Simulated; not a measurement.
# F6Si2La2, PBE: a self-consistent calculation at fixed positions

Program: an electronic-structure code (development build), plane waves with its own PAW datasets. The cell is a known structure type with other elements put in, then strained and with its atoms displaced. It was generated, and needn't be a real material.

## Input

Lengths are in Å, energies in eV and positions fractional. Keys for the starting density, mixing and convergence are left out.

```yaml
crystal:
  lattice:
    - [6.989888, -0.026142, -0.05213]
    - [-0.020936, 5.662416, 0.026678]
    - [-1.44864, 0.026199, 4.362934]
  atoms:
    - { symbol: F, position: [0.377603, 0.243883, 0.277719] }
    - { symbol: F, position: [0.629736, 0.772978, 0.660091] }
    - { symbol: Si, position: [0.256971, 0.24062, 0.001475] }
    - { symbol: Si, position: [0.740411, 0.745277, 0.002682] }
    - { symbol: La, position: [0.78312, 0.259529, 0.645366] }
    - { symbol: La, position: [0.234044, 0.758819, 0.365997] }
    - { symbol: F, position: [0.176908, 0.043869, 0.849942] }
    - { symbol: F, position: [0.805028, 0.541498, 0.159904] }
    - { symbol: F, position: [0.831655, 0.990798, 0.128758] }
    - { symbol: F, position: [0.166435, 0.481276, 0.809755] }
kpoints:
  mp_grid: { grid: [3, 3, 4], shift: [0.5, 0.0, 0.0] }
magnetization:
  spin_polarized: false
scf:
  occupations: { method: fermi_dirac }
  lower_state_search: "off"
hamiltonian:
  pseudopotentials: { kind: paw }
  xc: pbe
total_charge: -1
basis:
  ecutwfc: 420
```

## Result

- Free energy: -18601.8055 eV per cell, -1860.1806 eV per atom (its zero depends on the PAW datasets)
- Energy extrapolated to zero smearing: -18601.6760 eV per cell
- Valence electrons: 73
- k-points at the start of the run: 19
- Spin: not polarised

Electrons near each atom are the smooth valence density's integral over a sphere (radii in Å: F 0.96, Si 1.40, La 1.40). The spheres may overlap, only waves up to 11 Å⁻¹ are summed, and the values aren't ionic charges.

| Atom | Electrons |
|---|---|
| F 1 | 7.06 |
| F 2 | 6.89 |
| Si 3 | 11.10 |
| Si 4 | 9.42 |
| La 5 | 8.33 |
| La 6 | 8.32 |
| F 7 | 7.02 |
| F 8 | 7.00 |
| F 9 | 6.86 |
| F 10 | 6.82 |

Long-wave Fourier components of the smooth valence density, as its integral over the cell times exp(-iG·r), in electrons:

| h k l | d, Å | Re | Im |
|---|---|---|---|
| 1 0 0 | 6.617 | 4.74 | 0.39 |
| 0 1 0 | 5.662 | 1.17 | -0.49 |
| 0 0 1 | 4.352 | 5.31 | 0.52 |
| 1 0 -1 | 4.333 | 7.11 | -2.03 |
| 1 -1 0 | 4.311 | 3.94 | 0.28 |
| 1 1 0 | 4.294 | -4.53 | -1.55 |
| 0 1 1 | 3.466 | 2.32 | -2.81 |
| 1 -1 -1 | 3.461 | 21.4 | -0.09 |
| 0 1 -1 | 3.435 | 1.06 | -2.06 |
| 1 1 -1 | 3.421 | -14.0 | 2.10 |
| 2 0 0 | 3.309 | -24.4 | -0.06 |
| 1 0 1 | 3.194 | 9.35 | 2.29 |
| 2 0 -1 | 3.172 | -25.6 | 2.19 |
| 2 -1 0 | 2.862 | -9.33 | 1.76 |

This state isn't known to be the ground state.
